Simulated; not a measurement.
# ZnAgF3H, r2SCAN: a self-consistent calculation at fixed positions

Program: an electronic-structure code (development build), plane waves with its own PAW datasets. The cell is a crystal's, with a point defect. It was generated, and needn't be a real material.

## Input

Lengths are in Å, energies in eV and positions fractional. Keys for the starting density, mixing and convergence are left out.

```yaml
crystal:
  lattice:
    - [3.935122, -0.03843, -0.029498]
    - [-0.03843, 4.035631, -0.013329]
    - [-0.029498, -0.013329, 3.951018]
  atoms:
    - { symbol: Zn, position: [0.500278, 0.48349, 0.503494] }
    - { symbol: Ag, position: [0.998602, 0.000446, 0.990937] }
    - { symbol: F, position: [0.491338, 0.502405, 0.023909] }
    - { symbol: F, position: [0.012217, 0.497263, 0.500407] }
    - { symbol: F, position: [0.501263, 0.996728, 0.497778] }
    - { symbol: H, position: [0.47602, 0.87959, 0.095849] }
kpoints:
  mp_grid: { grid: [5, 5, 5], shift: [0.0, 0.5, 0.5] }
magnetization:
  spin_polarized: false
scf:
  occupations: { method: fermi_dirac }
  lower_state_search: "off"
hamiltonian:
  pseudopotentials: { kind: paw }
  xc: r2scan
basis:
  ecutwfc: 500
```

## Result

- Free energy: -13373.5379 eV per cell, -2228.9230 eV per atom (its zero depends on the PAW datasets)
- Energy extrapolated to zero smearing: -13373.5228 eV per cell
- Valence electrons: 53
- k-points at the start of the run: 63
- Spin: not polarised

Electrons near each atom are the smooth valence density's integral over a sphere (radii in Å: Zn 1.40, Ag 1.40, F 0.96, H 0.66). The spheres may overlap, only waves up to 11 Å⁻¹ are summed, and the values aren't ionic charges.

| Atom | Electrons |
|---|---|
| Zn 1 | 11.89 |
| Ag 2 | 17.82 |
| F 3 | 6.76 |
| F 4 | 6.76 |
| F 5 | 6.74 |
| H 6 | 0.53 |

Long-wave Fourier components of the smooth valence density, as its integral over the cell times exp(-iG·r), in electrons:

| h k l | d, Å | Re | Im |
|---|---|---|---|
| 0 1 0 | 4.035 | -0.14 | -0.43 |
| 0 0 1 | 3.951 | -0.28 | -0.34 |
| 1 0 0 | 3.934 | -1.42 | -0.74 |
| 1 -1 0 | 2.845 | 14.5 | 0.57 |
| 0 1 -1 | 2.833 | 15.1 | 0.19 |
| 0 1 1 | 2.813 | 15.5 | 2.17 |
| 1 0 -1 | 2.809 | 14.6 | -1.58 |
| 1 1 0 | 2.790 | 14.4 | 0.94 |
| 1 0 1 | 2.767 | 14.2 | 1.74 |
| 1 -1 -1 | 2.315 | 16.1 | 0.52 |
| 1 -1 1 | 2.302 | 16.4 | 1.09 |
| 1 1 -1 | 2.296 | 16.4 | -1.23 |
| 1 1 1 | 2.263 | 15.8 | -0.76 |
| 0 2 0 | 2.018 | 27.2 | 1.86 |

This state isn't known to be the ground state.
